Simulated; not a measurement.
# N, a composed functional: a self-consistent calculation at fixed positions

Program: an electronic-structure code (development build), plane waves with its own PAW datasets. The system is an isolated atom, molecule or cluster in a periodic box.

## Input

Lengths are in Å, energies in eV and positions fractional. Keys for the starting density, mixing and convergence are left out.

```yaml
crystal:
  lattice:
    - [9.250435, 0.0, 0.0]
    - [0.0, 9.363658, 0.0]
    - [0.0, 0.0, 10.089885]
  atoms:
    - { symbol: "N", position: [0.532865, 0.392796, 0.139122] }
kpoints:
  mp_grid: { grid: [1, 1, 1], shift: [0.0, 0.0, 0.0] }
magnetization:
  spin_polarized: false
scf:
  occupations: { method: fermi_dirac }
  lower_state_search: "off"
hamiltonian:
  pseudopotentials: { kind: paw }
  xc: { exchange: { b88: 0.82, rpw86: 0.18 }, correlation: vwn5 }
basis:
  ecutwfc: 420
```

## Result

- Free energy: -384.8726 eV per cell, -384.8726 eV per atom (its zero depends on the PAW datasets)
- Energy extrapolated to zero smearing: -384.6646 eV per cell
- Valence electrons: 5
- k-points at the start of the run: 1
- Spin: not polarised

Electrons near each atom are the smooth valence density's integral over a sphere (radii in Å: N 1.02). The spheres may overlap, only waves up to 11 Å⁻¹ are summed, and the values aren't ionic charges.

| Atom | Electrons |
|---|---|
| N 1 | 3.99 |

Long-wave Fourier components of the smooth valence density, as its integral over the cell times exp(-iG·r), in electrons:

| h k l | d, Å | Re | Im |
|---|---|---|---|
| 0 0 1 | 10.090 | 3.06 | -3.66 |
| 0 1 0 | 9.364 | -3.71 | -2.96 |
| 1 0 0 | 9.250 | -4.63 | 0.97 |
| 0 1 1 | 6.864 | -4.44 | 0.90 |
| 0 1 -1 | 6.864 | -0.10 | -4.53 |
| 1 0 1 | 6.819 | -2.13 | 3.99 |
| 1 0 -1 | 6.819 | -3.55 | -2.80 |
| 1 1 0 | 6.581 | 4.01 | 2.02 |
| 1 -1 0 | 6.581 | 2.86 | -3.47 |
| 1 1 1 | 5.512 | 3.95 | -1.70 |
| 1 1 -1 | 5.512 | 0.98 | 4.19 |
| 1 -1 1 | 5.512 | -0.79 | -4.23 |
| 1 -1 -1 | 5.512 | 4.30 | -0.03 |
| 0 0 2 | 5.045 | -0.74 | -4.12 |

This state isn't known to be the ground state.
